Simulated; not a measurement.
# FeO3Ba, r2SCAN +U: a self-consistent calculation at fixed positions

Program: an electronic-structure code (development build), plane waves with its own PAW datasets. The cell is strained, with displaced atoms. It was generated, and needn't be a real material.

## Input

Lengths are in Å, energies in eV and positions fractional. Keys for the starting density, mixing and convergence are left out.

```yaml
crystal:
  lattice:
    - [4.036266, 0.034677, 0.026141]
    - [0.034677, 4.166466, 0.130473]
    - [0.026141, 0.130473, 4.094809]
  atoms:
    - { symbol: Fe, position: [0.472427, 0.499511, 0.492308] }
    - { symbol: O, position: [0.491067, 0.534295, 0.008261] }
    - { symbol: O, position: [0.004647, 0.513629, 0.516902] }
    - { symbol: O, position: [0.504815, 0.989388, 0.503124] }
    - { symbol: Ba, position: [0.006504, 0.003418, 0.989366] }
kpoints:
  mp_grid: { grid: [5, 4, 5], shift: [0.5, 0.0, 0.5] }
magnetization:
  spin_polarized: true
scf:
  occupations: { method: fermi_dirac }
hamiltonian:
  pseudopotentials: { kind: paw }
  xc: r2scan
  hubbard:
    projectors: all-electron-ortho-atomic
    sites: [{ species: Fe, l: d, u_eff: 3.54 }]
basis:
  ecutwfc: 500
```

## Result

- Free energy: -12156.9942 eV per cell, -2431.3988 eV per atom (its zero depends on the PAW datasets)
- Energy extrapolated to zero smearing: -12156.9676 eV per cell
- Valence electrons: 44
- k-points at the start of the run: 51
- Spin: collinear
- Total spin moment of the cell: about 4.2 μB

Electrons near each atom are the smooth valence density's integral over a sphere (radii in Å: Fe 1.40, O 0.95, Ba 1.40). The spheres may overlap, only waves up to 11 Å⁻¹ are summed, and the values aren't ionic charges. The spin moments are the program's own, from other spheres that don't overlap.

| Atom | Electrons | Spin moment, μB |
|---|---|---|
| Fe 1 | 15.57 | 3.71 |
| O 2 | 5.63 | -0.01 |
| O 3 | 5.65 | 0.05 |
| O 4 | 5.61 | -0.03 |
| Ba 5 | 7.38 | 0.00 |

Eigenvalues of the Hubbard occupation matrices (spin up; spin down):

- Fe 1 3d: 0.93 0.95 0.99 1.00 1.00; 0.12 0.14 0.15 0.24 0.26

Long-wave Fourier components of the smooth valence density, as its integral over the cell times exp(-iG·r), in electrons:

| h k l | d, Å | Re | Im |
|---|---|---|---|
| 0 1 0 | 4.160 | -12.4 | 1.78 |
| 0 0 1 | 4.088 | -12.5 | 0.12 |
| 1 0 0 | 4.036 | -12.4 | -2.70 |
| 0 1 1 | 3.012 | 10.1 | 0.86 |
| 1 1 0 | 2.920 | 9.49 | 1.38 |
| 1 0 1 | 2.890 | 9.37 | 2.87 |
| 1 -1 0 | 2.873 | 9.25 | 3.15 |
| 1 0 -1 | 2.855 | 9.41 | 0.16 |
| 0 1 -1 | 2.828 | 9.43 | -0.34 |
| 1 1 1 | 2.438 | 3.89 | -3.78 |
| 1 -1 -1 | 2.390 | 3.42 | 0.16 |
| 1 1 -1 | 2.319 | 3.31 | -1.66 |
| 1 -1 1 | 2.313 | 3.35 | -1.79 |
| 0 2 0 | 2.080 | 18.9 | -1.42 |

This state isn't known to be the ground state.
